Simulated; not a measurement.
# Cs2NaCrF6, r2SCAN with spin-orbit coupling: a self-consistent calculation at fixed positions

Program: an electronic-structure code (development build), plane waves with its own PAW datasets. The cell is a known structure type with other elements put in, then strained and with its atoms displaced. It was generated, and needn't be a real material.

## Input

Lengths are in Å, energies in eV and positions fractional. Keys for the starting density, mixing and convergence are left out.

```yaml
crystal:
  lattice:
    - [0.032018, 4.198022, 4.216727]
    - [4.268809, -0.008962, 4.257708]
    - [4.250763, 4.220956, 0.009084]
  atoms:
    - { symbol: Cs, position: [0.192936, 0.261719, 0.303324] }
    - { symbol: Cs, position: [0.747751, 0.763262, 0.699633] }
    - { symbol: Na, position: [0.505365, 0.535995, 0.477994] }
    - { symbol: Cr, position: [0.008517, 0.007508, 0.95217] }
    - { symbol: F, position: [0.742212, 0.188545, 0.310864] }
    - { symbol: F, position: [0.199052, 0.802498, 0.253295] }
    - { symbol: F, position: [0.275232, 0.75542, 0.750944] }
    - { symbol: F, position: [0.765648, 0.200402, 0.792255] }
    - { symbol: F, position: [0.249143, 0.234644, 0.721475] }
    - { symbol: F, position: [0.741744, 0.780715, 0.200505] }
kpoints:
  mp_grid: { grid: [4, 4, 4], shift: [0.0, 0.0, 0.0] }
magnetization:
  noncollinear: true
  spin_orbit: true
scf:
  occupations: { method: cold, width: 0.1287 }
hamiltonian:
  pseudopotentials: { kind: paw_fr }
  xc: r2scan
basis:
  ecutwfc: 500
```

## Result

- Free energy: -21082.8942 eV per cell, -2108.2894 eV per atom (its zero depends on the PAW datasets)
- Energy extrapolated to zero smearing: -21082.8690 eV per cell
- Valence electrons: 83
- k-points at the start of the run: 36
- Spin: spinor wavefunctions, with every site's spin moment under 0.01 μB

Electrons near each atom are the smooth valence density's integral over a sphere (radii in Å: Cs 1.40, Na 1.40, Cr 1.40, F 0.96). The spheres may overlap, only waves up to 11 Å⁻¹ are summed, and the values aren't ionic charges.

| Atom | Electrons |
|---|---|
| Cs 1 | 6.77 |
| Cs 2 | 6.79 |
| Na 3 | 8.62 |
| Cr 4 | 13.99 |
| F 5 | 6.73 |
| F 6 | 6.72 |
| F 7 | 6.76 |
| F 8 | 6.80 |
| F 9 | 6.74 |
| F 10 | 6.74 |

Long-wave Fourier components of the smooth valence density, as its integral over the cell times exp(-iG·r), in electrons:

| h k l | d, Å | Re | Im |
|---|---|---|---|
| 0 1 0 | 4.910 | 12.6 | 1.62 |
| 1 1 1 | 4.897 | 7.71 | 3.25 |
| 0 0 1 | 4.883 | -0.37 | 2.63 |
| 1 0 0 | 4.848 | 6.66 | 0.39 |
| 0 1 1 | 4.244 | 20.3 | 3.74 |
| 1 1 0 | 4.232 | 19.9 | -1.14 |
| 1 0 1 | 4.214 | 20.7 | 2.41 |
| 1 2 1 | 3.015 | 10.7 | -4.27 |
| 0 1 -1 | 2.998 | 9.82 | -0.38 |
| 1 1 2 | 2.995 | 8.49 | 15.0 |
| 1 -1 0 | 2.985 | 12.1 | 4.94 |
| 1 0 -1 | 2.979 | 9.58 | 0.30 |
| 2 1 1 | 2.975 | 10.6 | -2.88 |
| 1 2 2 | 2.566 | -2.59 | 5.95 |

A later search on this cell and these settings reached a state 306 meV per atom lower, so the state above isn't the ground state.
